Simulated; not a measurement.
# Ir8Al4, a composed functional: a self-consistent calculation at fixed positions

Program: an electronic-structure code (development build), plane waves with its own PAW datasets. The cell is a known structure type with other elements put in, then strained and with its atoms displaced. It was generated, and needn't be a real material.

## Input

Lengths are in Å, energies in eV and positions fractional. Keys for the starting density, mixing and convergence are left out.

```yaml
crystal:
  lattice:
    - [5.145911, 0.041486, -0.007319]
    - [-2.537028, 4.443158, 0.025072]
    - [-0.011872, 0.040109, 8.171108]
  atoms:
    - { symbol: Ir, position: [0.998939, 0.999198, 0.001767] }
    - { symbol: Ir, position: [0.005384, 0.999625, 0.501565] }
    - { symbol: Ir, position: [0.836207, 0.655728, 0.249267] }
    - { symbol: Ir, position: [0.1746, 0.826018, 0.751835] }
    - { symbol: Ir, position: [0.345428, 0.183991, 0.258417] }
    - { symbol: Ir, position: [0.18103, 0.346173, 0.753928] }
    - { symbol: Ir, position: [0.827672, 0.174176, 0.248548] }
    - { symbol: Ir, position: [0.656402, 0.830805, 0.750506] }
    - { symbol: Al, position: [0.348105, 0.677195, 0.071175] }
    - { symbol: Al, position: [0.654548, 0.311393, 0.565814] }
    - { symbol: Al, position: [0.339905, 0.670594, 0.433376] }
    - { symbol: Al, position: [0.663072, 0.324839, 0.932898] }
kpoints:
  mp_grid: { grid: [4, 4, 3], shift: [0.0, 0.5, 0.0] }
magnetization:
  spin_polarized: false
scf:
  occupations: { method: fermi_dirac }
  lower_state_search: "off"
hamiltonian:
  pseudopotentials: { kind: paw }
  xc: { exchange: { pbe: 0.89, rpbe: 0.11 }, correlation: lyp }
basis:
  ecutwfc: 420
```

## Result

- Free energy: -97535.1398 eV per cell, -8127.9283 eV per atom (its zero depends on the PAW datasets)
- Energy extrapolated to zero smearing: -97534.9977 eV per cell
- Valence electrons: 148
- k-points at the start of the run: 24
- Spin: not polarised

Electrons near each atom are the smooth valence density's integral over a sphere (radii in Å: Ir 1.40, Al 1.40). The spheres may overlap, only waves up to 11 Å⁻¹ are summed, and the values aren't ionic charges.

| Atom | Electrons |
|---|---|
| Ir 1 | 16.33 |
| Ir 2 | 16.33 |
| Ir 3 | 16.38 |
| Ir 4 | 16.38 |
| Ir 5 | 16.36 |
| Ir 6 | 16.36 |
| Ir 7 | 16.38 |
| Ir 8 | 16.36 |
| Al 9 | 1.92 |
| Al 10 | 1.92 |
| Al 11 | 1.92 |
| Al 12 | 1.91 |

Long-wave Fourier components of the smooth valence density, as its integral over the cell times exp(-iG·r), in electrons:

| h k l | d, Å | Re | Im |
|---|---|---|---|
| 0 0 1 | 8.171 | -0.03 | -0.07 |
| 1 0 0 | 4.489 | 33.1 | -1.01 |
| 0 1 0 | 4.463 | 32.9 | -0.43 |
| 1 -1 0 | 4.427 | 33.5 | -0.31 |
| 0 0 2 | 4.085 | -47.1 | 1.42 |
| 1 0 1 | 3.938 | 22.3 | -0.32 |
| 0 1 1 | 3.933 | -22.3 | 1.51 |
| 1 0 -1 | 3.931 | -21.0 | 2.10 |
| 1 -1 -1 | 3.905 | 21.1 | 1.22 |
| 0 1 -1 | 3.901 | 21.5 | -0.43 |
| 1 -1 1 | 3.880 | -21.5 | 1.21 |
| 0 1 2 | 3.028 | 13.9 | 0.12 |
| 1 0 2 | 3.025 | 13.7 | -0.63 |
| 1 0 -2 | 3.018 | 10.3 | 1.05 |

This state isn't known to be the ground state.
